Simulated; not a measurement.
# PbS, a composed functional: a self-consistent calculation at fixed positions

Program: an electronic-structure code (development build), plane waves with its own PAW datasets. The cell is a known structure type with other elements put in, at an estimated volume. It was generated, and needn't be a real material.

## Input

Lengths are in Å, energies in eV and positions fractional. Keys for the starting density, mixing and convergence are left out.

```yaml
crystal:
  lattice:
    - [0.0, 2.953326, 2.953326]
    - [2.953326, 0.0, 2.953326]
    - [2.953326, 2.953326, 0.0]
  atoms:
    - { symbol: Pb, position: [0.0, 0.0, 0.0] }
    - { symbol: S, position: [0.5, 0.5, 0.5] }
kpoints:
  mp_grid: { grid: [3, 3, 3], shift: [0, 0, 0] }
magnetization:
  spin_polarized: false
scf:
  occupations: { method: fermi_dirac, width: 0.012 }
hamiltonian:
  pseudopotentials: { kind: paw }
  xc:
    exchange: pbe
    correlation: pbe
    exx: { coeff: 0.155, omega: 0.269 }
basis:
  ecutwfc: 420
```

## Result

The hybrid ran on the mesh above. Its free energy and density were then corrected to a 5×5×5 mesh, by adding the change that a PBE run showed between the two meshes.

- Free energy: -12812.0993 eV per cell, -6406.0497 eV per atom (its zero depends on the PAW datasets)
- Valence electrons: 20
- k-points at the start of the run: 4
- Spin: not polarised

Electrons near each atom are the smooth valence density's integral over a sphere (radii in Å: Pb 1.40, S 1.32). The spheres may overlap, only waves up to 11 Å⁻¹ are summed, and the values aren't ionic charges.

| Atom | Electrons |
|---|---|
| Pb 1 | 11.84 |
| S 2 | 5.27 |

Long-wave Fourier components of the smooth valence density, as its integral over the cell times exp(-iG·r), in electrons:

| h k l | d, Å | Re | Im |
|---|---|---|---|
| 0 0 1 | 3.410 | 5.15 | 0.00 |
| 0 1 0 | 3.410 | 5.15 | 0.00 |
| 1 0 0 | 3.410 | 5.15 | 0.00 |
| 1 1 1 | 3.410 | 5.15 | 0.00 |
| 0 1 1 | 2.953 | 9.93 | 0.00 |
| 1 0 1 | 2.953 | 9.93 | 0.00 |
| 1 1 0 | 2.953 | 9.93 | 0.00 |
| 0 1 -1 | 2.088 | 5.57 | 0.00 |
| 1 0 -1 | 2.088 | 5.57 | 0.00 |
| 1 1 2 | 2.088 | 5.57 | 0.00 |
| 1 2 1 | 2.088 | 5.57 | 0.00 |
| 1 -1 0 | 2.088 | 5.57 | 0.00 |
| 2 1 1 | 2.088 | 5.57 | 0.00 |
| 0 1 2 | 1.781 | 3.10 | 0.00 |

This state isn't known to be the ground state.
